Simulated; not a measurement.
# Bi3F12, r2SCAN: a self-consistent calculation at fixed positions

Program: an electronic-structure code (development build), plane waves with its own PAW datasets. The cell is a crystal's, with a point defect. It was generated, and needn't be a real material.

## Input

Lengths are in Å, energies in eV and positions fractional. Keys for the starting density, mixing and convergence are left out.

```yaml
crystal:
  lattice:
    - [5.793668, -0.052111, 0.031146]
    - [-0.052111, 5.85674, 0.009882]
    - [0.031146, 0.009882, 5.988418]
  atoms:
    - { symbol: Bi, position: [0.772632, 0.738789, 0.71115] }
    - { symbol: Bi, position: [0.726115, 0.243574, 0.261497] }
    - { symbol: Bi, position: [0.239607, 0.258921, 0.747986] }
    - { symbol: F, position: [0.284974, 0.286825, 0.226151] }
    - { symbol: F, position: [0.253859, 0.653268, 0.794916] }
    - { symbol: F, position: [0.752406, 0.710891, 0.32654] }
    - { symbol: F, position: [0.730507, 0.296445, 0.727883] }
    - { symbol: F, position: [0.955934, 0.991713, 0.992204] }
    - { symbol: F, position: [0.535163, 0.494366, 0.494055] }
    - { symbol: F, position: [0.012083, 0.502963, 0.4959] }
    - { symbol: F, position: [0.492063, 0.918568, 0.556324] }
    - { symbol: F, position: [0.470409, 0.501225, 0.028636] }
    - { symbol: F, position: [0.477134, 0.994795, 0.029344] }
    - { symbol: F, position: [0.996798, 0.491668, 0.992686] }
    - { symbol: F, position: [0.987965, 0.997103, 0.482336] }
kpoints:
  mp_grid: { grid: [3, 3, 3], shift: [0.0, 0.0, 0.0] }
magnetization:
  spin_polarized: false
scf:
  occupations: { method: fermi_dirac }
  lower_state_search: "off"
hamiltonian:
  pseudopotentials: { kind: paw }
  xc: r2scan
basis:
  ecutwfc: 500
```

## Result

- Free energy: -46939.9805 eV per cell, -3129.3320 eV per atom (its zero depends on the PAW datasets)
- Energy extrapolated to zero smearing: -46939.7204 eV per cell
- Valence electrons: 129
- k-points at the start of the run: 14
- Spin: not polarised

Electrons near each atom are the smooth valence density's integral over a sphere (radii in Å: Bi 1.40, F 0.96). The spheres may overlap, only waves up to 11 Å⁻¹ are summed, and the values aren't ionic charges.

| Atom | Electrons |
|---|---|
| Bi 1 | 12.40 |
| Bi 2 | 12.22 |
| Bi 3 | 12.22 |
| F 4 | 6.52 |
| F 5 | 6.57 |
| F 6 | 6.58 |
| F 7 | 6.64 |
| F 8 | 6.64 |
| F 9 | 6.67 |
| F 10 | 6.67 |
| F 11 | 6.68 |
| F 12 | 6.55 |
| F 13 | 6.60 |
| F 14 | 6.62 |
| F 15 | 6.67 |

Long-wave Fourier components of the smooth valence density, as its integral over the cell times exp(-iG·r), in electrons:

| h k l | d, Å | Re | Im |
|---|---|---|---|
| 0 0 1 | 5.988 | -4.80 | 11.5 |
| 0 1 0 | 5.856 | -10.5 | -9.16 |
| 1 0 0 | 5.793 | -1.48 | 12.6 |
| 0 1 1 | 4.194 | -9.06 | -8.15 |
| 1 0 1 | 4.186 | 8.44 | -6.63 |
| 0 1 -1 | 4.179 | 11.4 | -3.09 |
| 1 -1 0 | 4.156 | 11.2 | 1.60 |
| 1 0 -1 | 4.141 | -9.91 | -14.4 |
| 1 1 0 | 4.082 | -9.84 | 4.38 |
| 1 -1 1 | 3.422 | -8.02 | 5.44 |
| 1 -1 -1 | 3.406 | -1.41 | 0.01 |
| 1 1 1 | 3.389 | 3.93 | -1.50 |
| 1 1 -1 | 3.357 | 1.19 | 13.5 |
| 0 0 2 | 2.994 | 1.02 | -3.00 |

This state isn't known to be the ground state.
